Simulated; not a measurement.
# S8Zr4Cd2, PBE: a self-consistent calculation at fixed positions

Program: an electronic-structure code (development build), plane waves with its own PAW datasets. The cell is a known structure type with other elements put in, then strained and with its atoms displaced. It was generated, and needn't be a real material.

## Input

Lengths are in Å, energies in eV and positions fractional. Keys for the starting density, mixing and convergence are left out.

```yaml
crystal:
  lattice:
    - [-0.018997, 5.379854, 5.364614]
    - [5.351436, -0.042889, 5.388506]
    - [5.354407, 5.406717, -0.04586]
  atoms:
    - { symbol: S, position: [0.406287, 0.370629, 0.380318] }
    - { symbol: S, position: [0.381191, 0.856, 0.854018] }
    - { symbol: S, position: [0.372581, 0.370098, 0.880453] }
    - { symbol: S, position: [0.887244, 0.368019, 0.861457] }
    - { symbol: S, position: [0.850946, 0.366362, 0.388659] }
    - { symbol: S, position: [0.869888, 0.878548, 0.858889] }
    - { symbol: S, position: [0.382412, 0.85309, 0.366885] }
    - { symbol: S, position: [0.874545, 0.861775, 0.384734] }
    - { symbol: Zr, position: [0.627223, 0.62869, 0.628094] }
    - { symbol: Zr, position: [0.132197, 0.60345, 0.619119] }
    - { symbol: Zr, position: [0.629042, 0.626769, 0.1307] }
    - { symbol: Zr, position: [0.654319, 0.124424, 0.601531] }
    - { symbol: Cd, position: [0.024712, 0.983661, 0.995236] }
    - { symbol: Cd, position: [0.271824, 0.240531, 0.241479] }
kpoints:
  mp_grid: { grid: [3, 3, 3], shift: [0.0, 0.5, 0.0] }
magnetization:
  spin_polarized: false
scf:
  occupations: { method: gaussian, width: 0.2739 }
  lower_state_search: "off"
hamiltonian:
  pseudopotentials: { kind: paw }
  xc: pbe
basis:
  ecutwfc: 420
```

## Result

- Free energy: -40477.2118 eV per cell, -2891.2294 eV per atom (its zero depends on the PAW datasets)
- Energy extrapolated to zero smearing: -40477.0585 eV per cell
- Valence electrons: 136
- k-points at the start of the run: 14
- Spin: not polarised

Electrons near each atom are the smooth valence density's integral over a sphere (radii in Å: S 1.32, Zr 1.40, Cd 1.40). The spheres may overlap, only waves up to 11 Å⁻¹ are summed, and the values aren't ionic charges.

| Atom | Electrons |
|---|---|
| S 1 | 5.52 |
| S 2 | 5.56 |
| S 3 | 5.46 |
| S 4 | 5.44 |
| S 5 | 5.51 |
| S 6 | 5.45 |
| S 7 | 5.48 |
| S 8 | 5.49 |
| Zr 9 | 9.97 |
| Zr 10 | 9.92 |
| Zr 11 | 9.94 |
| Zr 12 | 10.05 |
| Cd 13 | 19.06 |
| Cd 14 | 18.94 |

Long-wave Fourier components of the smooth valence density, as its integral over the cell times exp(-iG·r), in electrons:

| h k l | d, Å | Re | Im |
|---|---|---|---|
| 0 0 1 | 6.255 | 2.20 | -3.45 |
| 0 1 0 | 6.250 | 3.76 | -2.40 |
| 1 0 0 | 6.214 | 1.41 | -4.17 |
| 1 1 1 | 6.185 | 3.94 | 2.20 |
| 1 0 1 | 5.414 | 0.69 | -0.85 |
| 1 1 0 | 5.399 | 1.93 | 0.31 |
| 0 1 1 | 5.362 | 0.40 | 0.28 |
| 0 1 -1 | 3.848 | 30.6 | 2.10 |
| 1 -1 0 | 3.816 | 30.1 | -3.82 |
| 1 0 -1 | 3.812 | 29.7 | -10.1 |
| 1 1 2 | 3.804 | 30.3 | 6.93 |
| 2 1 1 | 3.799 | 30.4 | -7.86 |
| 1 2 1 | 3.797 | 30.1 | 5.25 |
| 1 -1 1 | 3.274 | 18.9 | -26.3 |

This state isn't known to be the ground state.
